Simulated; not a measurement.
# SeBi2S2, HSE06: a self-consistent calculation at fixed positions

Program: an electronic-structure code (development build), plane waves with its own PAW datasets. The cell is a known structure type with other elements put in, then strained and with its atoms displaced. It was generated, and needn't be a real material.

## Input

Lengths are in Å, energies in eV and positions fractional. Keys for the starting density, mixing and convergence are left out.

```yaml
crystal:
  lattice:
    - [0.004704, 4.157614, -0.006642]
    - [4.162241, 0.004704, -0.010577]
    - [2.100072, 2.091583, -6.485829]
  atoms:
    - { symbol: Se, position: [0.993972, 0.983275, 0.996552] }
    - { symbol: Bi, position: [0.366984, 0.371287, 0.297922] }
    - { symbol: Bi, position: [0.631855, 0.664834, 0.715986] }
    - { symbol: S, position: [0.485007, 0.995845, 0.019091] }
    - { symbol: S, position: [0.012009, 0.514706, 0.993718] }
kpoints:
  mp_grid: { grid: [3, 3, 2], shift: [0, 0, 0] }
magnetization:
  spin_polarized: false
scf:
  occupations: { method: fermi_dirac, width: 0.0428 }
hamiltonian:
  pseudopotentials: { kind: paw }
  xc: hse06
basis:
  ecutwfc: 420
```

## Result

The hybrid ran on the mesh above. Its free energy and density were then corrected to a 5×5×3 mesh, by adding the change that a PBE run showed between the two meshes.

- Free energy: -32069.2543 eV per cell, -6413.8509 eV per atom (its zero depends on the PAW datasets)
- Valence electrons: 58
- k-points at the start of the run: 10
- Spin: not polarised

Electrons near each atom are the smooth valence density's integral over a sphere (radii in Å: Se 1.40, Bi 1.40, S 1.32). The spheres may overlap, only waves up to 11 Å⁻¹ are summed, and the values aren't ionic charges.

| Atom | Electrons |
|---|---|
| Se 1 | 16.38 |
| Bi 2 | 12.71 |
| Bi 3 | 12.71 |
| S 4 | 6.01 |
| S 5 | 6.07 |

Long-wave Fourier components of the smooth valence density, as its integral over the cell times exp(-iG·r), in electrons:

| h k l | d, Å | Re | Im |
|---|---|---|---|
| 0 0 1 | 6.477 | 17.9 | 0.20 |
| 0 1 1 | 3.969 | 0.24 | 3.39 |
| 1 0 1 | 3.962 | 1.65 | 1.12 |
| 0 1 0 | 3.957 | 0.48 | 3.08 |
| 1 0 0 | 3.955 | -0.92 | -0.18 |
| 0 0 2 | 3.239 | 2.37 | 1.31 |
| 0 1 2 | 3.004 | 24.8 | -1.78 |
| 1 0 2 | 3.000 | 25.6 | 0.04 |
| 1 0 -1 | 2.990 | 24.6 | -0.04 |
| 0 1 -1 | 2.989 | 25.1 | 0.63 |
| 1 1 1 | 2.945 | 20.7 | -0.26 |
| 1 -1 0 | 2.938 | 20.8 | 0.86 |
| 1 1 2 | 2.687 | 1.32 | 3.20 |
| 1 -1 -1 | 2.677 | 3.61 | -1.61 |

This state isn't known to be the ground state.
